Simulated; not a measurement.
# PtCdC6N6, r2SCAN: a self-consistent calculation at fixed positions

Program: an electronic-structure code (development build), plane waves with its own PAW datasets. The cell is strained, with displaced atoms. It was generated, and needn't be a real material.

## Input

Lengths are in Å, energies in eV and positions fractional. Keys for the starting density, mixing and convergence are left out.

```yaml
crystal:
  lattice:
    - [-0.00146478, 5.54791075, 5.50150602]
    - [5.53034344, 0.0164096, 5.48363164]
    - [5.52958811, 5.52928104, 0.01716493]
  atoms:
    - { symbol: Pt, position: [0.00405832, 0.00289064, 0.99509011] }
    - { symbol: Cd, position: [0.50455895, 0.49050963, 0.50119155] }
    - { symbol: C, position: [0.81361698, 0.1896803, 0.81187337] }
    - { symbol: C, position: [0.80917099, 0.17874976, 0.19132243] }
    - { symbol: C, position: [0.18181888, 0.82230521, 0.18162616] }
    - { symbol: C, position: [0.19002926, 0.81097211, 0.8131233] }
    - { symbol: C, position: [0.81850288, 0.81833558, 0.17746076] }
    - { symbol: C, position: [0.19162527, 0.18593222, 0.81345644] }
    - { symbol: "N", position: [0.70929034, 0.29165772, 0.71583281] }
    - { symbol: "N", position: [0.71414108, 0.29646493, 0.27242638] }
    - { symbol: "N", position: [0.29031957, 0.71569648, 0.28547362] }
    - { symbol: "N", position: [0.28731682, 0.71819805, 0.71205846] }
    - { symbol: "N", position: [0.71243993, 0.72047458, 0.29087915] }
    - { symbol: "N", position: [0.2858312, 0.28270862, 0.71305759] }
kpoints:
  mp_grid: { grid: [3, 3, 3], shift: [0.0, 0.5, 0.5] }
magnetization:
  spin_polarized: false
scf:
  occupations: { method: fermi_dirac, width: 0.0268 }
  lower_state_search: "off"
hamiltonian:
  pseudopotentials: { kind: paw }
  xc: r2scan
basis:
  ecutwfc: 500
```

## Result

- Free energy: -24617.5956 eV per cell, -1758.3997 eV per atom (its zero depends on the PAW datasets)
- Energy extrapolated to zero smearing: -24617.5956 eV per cell
- Valence electrons: 92
- k-points at the start of the run: 14
- Spin: not polarised

Electrons near each atom are the smooth valence density's integral over a sphere (radii in Å: Pt 1.40, Cd 1.40, C 1.06, N 1.02). The spheres may overlap, only waves up to 11 Å⁻¹ are summed, and the values aren't ionic charges.

| Atom | Electrons |
|---|---|
| Pt 1 | 17.64 |
| Cd 2 | 18.54 |
| C 3 | 4.84 |
| C 4 | 4.84 |
| C 5 | 4.60 |
| C 6 | 5.00 |
| C 7 | 4.81 |
| C 8 | 5.14 |
| N 9 | 5.45 |
| N 10 | 5.45 |
| N 11 | 5.27 |
| N 12 | 5.54 |
| N 13 | 5.40 |
| N 14 | 5.62 |

Long-wave Fourier components of the smooth valence density, as its integral over the cell times exp(-iG·r), in electrons:

| h k l | d, Å | Re | Im |
|---|---|---|---|
| 1 0 0 | 6.383 | -0.73 | 0.04 |
| 1 1 1 | 6.380 | 0.32 | -0.51 |
| 0 1 0 | 6.355 | -0.01 | -1.21 |
| 0 0 1 | 6.354 | 0.02 | 0.69 |
| 0 1 1 | 5.531 | 50.9 | 0.52 |
| 1 0 1 | 5.530 | 51.2 | -0.42 |
| 1 1 0 | 5.484 | 50.8 | -0.48 |
| 1 -1 0 | 3.911 | 20.2 | -1.98 |
| 1 1 2 | 3.910 | 19.8 | 0.09 |
| 2 1 1 | 3.906 | 19.9 | -0.10 |
| 1 0 -1 | 3.894 | 19.7 | -0.62 |
| 1 2 1 | 3.894 | 19.6 | 0.73 |
| 0 1 -1 | 3.882 | 20.0 | 0.37 |
| 2 0 1 | 3.339 | -2.29 | 0.22 |

This state isn't known to be the ground state.
